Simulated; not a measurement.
# O4CaGeLi2, CAM-B3LYP: a self-consistent calculation at fixed positions

Program: an electronic-structure code (development build), plane waves with its own PAW datasets. The cell is strained, with displaced atoms. It was generated, and needn't be a real material.

## Input

Lengths are in Å, energies in eV and positions fractional. Keys for the starting density, mixing and convergence are left out.

```yaml
crystal:
  lattice:
    - [-2.624985, 2.650025, 3.347697]
    - [2.59201, -2.661325, 3.330801]
    - [2.612943, 2.649284, -3.356506]
  atoms:
    - { symbol: O, position: [0.310271, 0.321972, 0.360878] }
    - { symbol: O, position: [0.640009, 0.09292, 0.038002] }
    - { symbol: O, position: [0.945953, 0.973498, 0.627211] }
    - { symbol: O, position: [0.070839, 0.701526, 0.088766] }
    - { symbol: Ca, position: [0.471338, 0.494377, 0.014452] }
    - { symbol: Ge, position: [0.00781, 0.019226, 0.00024] }
    - { symbol: Li, position: [0.739672, 0.238656, 0.476131] }
    - { symbol: Li, position: [0.211745, 0.781992, 0.518976] }
kpoints:
  mp_grid: { grid: [3, 3, 3], shift: [0, 0, 0] }
magnetization:
  spin_polarized: false
scf:
  occupations: { method: fermi_dirac }
hamiltonian:
  pseudopotentials: { kind: paw }
  xc: cam_b3lyp
basis:
  ecutwfc: 420
```

## Result

The hybrid ran on the mesh above. Its free energy and density were then corrected to a 4×5×5 mesh, by adding the change that a BLYP run showed between the two meshes.

- Free energy: -8822.6224 eV per cell, -1102.8278 eV per atom (its zero depends on the PAW datasets)
- Valence electrons: 54
- k-points at the start of the run: 14
- Spin: not polarised

Electrons near each atom are the smooth valence density's integral over a sphere (radii in Å: O 0.95, Ca 1.40, Ge 1.40, Li 1.40). The spheres may overlap, only waves up to 11 Å⁻¹ are summed, and the values aren't ionic charges.

| Atom | Electrons |
|---|---|
| O 1 | 5.96 |
| O 2 | 5.72 |
| O 3 | 5.89 |
| O 4 | 5.73 |
| Ca 5 | 8.44 |
| Ge 6 | 15.50 |
| Li 7 | 3.72 |
| Li 8 | 4.00 |

Long-wave Fourier components of the smooth valence density, as the integral over the cell of the density times exp(-iG·r), in electrons:

| h k l | d, Å | Re | Im |
|---|---|---|---|
| 0 1 -1 | 4.158 | 7.06 | -3.63 |
| 1 0 0 | 4.144 | 8.89 | -3.11 |
| 1 0 -1 | 4.125 | 7.15 | -1.83 |
| 0 1 0 | 4.086 | 10.3 | -3.38 |
| 1 -1 0 | 3.722 | 14.7 | -0.20 |
| 0 0 1 | 3.705 | 15.4 | -4.96 |
| 1 1 -1 | 3.339 | 6.04 | -0.60 |
| 1 -1 1 | 2.650 | 3.70 | 1.80 |
| 1 -1 -1 | 2.602 | 6.59 | -1.81 |
| 1 1 -2 | 2.492 | 12.0 | 11.8 |
| 2 0 -1 | 2.491 | 19.3 | -11.1 |
| 0 2 -1 | 2.480 | 14.6 | -16.1 |
| 1 1 0 | 2.469 | 17.3 | 12.5 |
| 2 -1 0 | 2.231 | 3.22 | -7.76 |

This state isn't known to be the ground state.
